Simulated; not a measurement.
# Si2LaPt2, PBEsol: a self-consistent calculation at fixed positions

Program: an electronic-structure code (development build), plane waves with its own PAW datasets. The cell is a known structure type with other elements put in, at an estimated volume. It was generated, and needn't be a real material.

## Input

Lengths are in Å, energies in eV and positions fractional. Keys for the starting density, mixing and convergence are left out.

```yaml
crystal:
  lattice:
    - [0.0, 4.457286, 0.0]
    - [4.457286, 0.0, 0.0]
    - [2.228643, 2.228643, -5.201747]
  atoms:
    - { symbol: Si, position: [0.383, 0.383, 0.234] }
    - { symbol: Si, position: [0.617, 0.617, 0.766] }
    - { symbol: La, position: [0.0, 0.0, 0.0] }
    - { symbol: Pt, position: [0.75, 0.25, 0.5] }
    - { symbol: Pt, position: [0.25, 0.75, 0.5] }
kpoints:
  mp_grid: { grid: [5, 5, 4], shift: [0.5, 0.5, 0.5] }
magnetization:
  spin_polarized: false
scf:
  occupations: { method: gaussian, width: 0.2435 }
  lower_state_search: "off"
hamiltonian:
  pseudopotentials: { kind: paw }
  xc: pbesol
basis:
  ecutwfc: 420
```

## Result

- Free energy: -32176.3531 eV per cell, -6435.2706 eV per atom (its zero depends on the PAW datasets)
- Energy extrapolated to zero smearing: -32176.2988 eV per cell
- Valence electrons: 55
- k-points at the start of the run: 30
- Spin: not polarised

Electrons near each atom are the smooth valence density's integral over a sphere (radii in Å: Si 1.40, La 1.40, Pt 1.40). The spheres may overlap, only waves up to 11 Å⁻¹ are summed, and the values aren't ionic charges.

| Atom | Electrons |
|---|---|
| Si 1 | 3.35 |
| Si 2 | 3.35 |
| La 3 | 8.12 |
| Pt 4 | 16.91 |
| Pt 5 | 16.91 |

Long-wave Fourier components of the smooth valence density, as its integral over the cell times exp(-iG·r), in electrons:

| h k l | d, Å | Re | Im |
|---|---|---|---|
| 0 0 1 | 5.202 | -22.1 | 0.00 |
| 0 1 0 | 4.097 | 3.10 | 0.00 |
| 0 1 1 | 4.097 | 3.10 | 0.00 |
| 1 0 0 | 4.097 | 3.10 | 0.00 |
| 1 0 1 | 4.097 | 3.10 | 0.00 |
| 1 1 1 | 3.152 | -16.1 | 0.00 |
| 1 -1 0 | 3.152 | -16.1 | 0.00 |
| 0 1 2 | 2.737 | 4.16 | 0.00 |
| 0 1 -1 | 2.737 | 4.17 | 0.00 |
| 1 0 2 | 2.737 | 4.16 | 0.00 |
| 1 0 -1 | 2.737 | 4.17 | 0.00 |
| 1 1 0 | 2.696 | 22.8 | 0.00 |
| 1 1 2 | 2.696 | 22.8 | 0.00 |
| 1 -1 1 | 2.696 | 22.8 | 0.00 |

This state isn't known to be the ground state.
